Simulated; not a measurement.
# Er2S4, a composed functional: a self-consistent calculation at fixed positions

Program: an electronic-structure code (development build), plane waves with its own PAW datasets. The cell is a crystal's, with a point defect. It was generated, and needn't be a real material.

## Input

Lengths are in Å, energies in eV and positions fractional. Keys for the starting density, mixing and convergence are left out.

```yaml
crystal:
  lattice:
    - [4.00861, 0.017707, 0.130436]
    - [0.017707, 3.910254, -0.04392]
    - [0.263385, -0.088686, 7.981676]
  atoms:
    - { symbol: Er, position: [0.024754, 0.975655, 0.00266], spin: 3.0 }
    - { symbol: S, position: [0.514315, 0.565529, 0.539821] }
    - { symbol: S, position: [0.0484, 0.002503, 0.356538] }
    - { symbol: S, position: [0.576708, 0.591508, 0.117596] }
    - { symbol: Er, position: [0.593275, 0.026699, 0.734424], spin: 3.0 }
    - { symbol: S, position: [0.014941, 0.555349, 0.761836] }
kpoints:
  mp_grid: { grid: [5, 5, 3], shift: [0.5, 0.0, 0.5] }
magnetization:
  spin_polarized: true
scf:
  occupations: { method: fermi_dirac }
hamiltonian:
  pseudopotentials: { kind: paw }
  xc: { exchange: pbe, correlation: pbe }
basis:
  ecutwfc: 420
```

## Result

- Free energy: -27785.6785 eV per cell, -4630.9464 eV per atom (its zero depends on the PAW datasets)
- Energy extrapolated to zero smearing: -27785.5251 eV per cell
- Valence electrons: 68
- k-points at the start of the run: 38
- Spin: collinear
- Total spin moment of the cell: about 4.5 μB

Electrons near each atom are the smooth valence density's integral over a sphere (radii in Å: Er 1.40, S 1.32). The spheres may overlap, only waves up to 11 Å⁻¹ are summed, and the values aren't ionic charges. The spin moments are the program's own, from other spheres that don't overlap.

| Atom | Electrons | Spin moment, μB |
|---|---|---|
| Er 1 | 20.15 | 2.53 |
| S 2 | 5.26 | -0.04 |
| S 3 | 4.96 | -0.34 |
| S 4 | 5.24 | -0.01 |
| Er 5 | 20.28 | 2.47 |
| S 6 | 5.54 | 0.01 |

Long-wave Fourier components of the smooth valence density, as its integral over the cell times exp(-iG·r), in electrons:

| h k l | d, Å | Re | Im |
|---|---|---|---|
| 0 0 1 | 7.967 | 14.2 | 18.7 |
| 1 0 0 | 4.002 | 2.83 | 7.46 |
| 0 0 2 | 3.984 | -0.65 | -5.15 |
| 0 1 0 | 3.909 | 26.7 | 4.59 |
| 1 0 1 | 3.674 | 8.13 | -13.5 |
| 0 1 -1 | 3.542 | 10.4 | -7.80 |
| 1 0 -1 | 3.486 | 24.6 | 9.60 |
| 0 1 1 | 3.478 | 14.9 | 13.7 |
| 1 0 2 | 2.921 | 23.8 | -1.18 |
| 0 1 -2 | 2.823 | -1.39 | 2.84 |
| 1 1 0 | 2.811 | 6.90 | 6.63 |
| 1 -1 0 | 2.783 | 4.92 | 1.14 |
| 0 1 2 | 2.759 | 1.11 | 6.06 |
| 1 0 -2 | 2.735 | 16.5 | -16.1 |

This state isn't known to be the ground state. An open f shell has many self-consistent states, and a run often ends in a higher one.
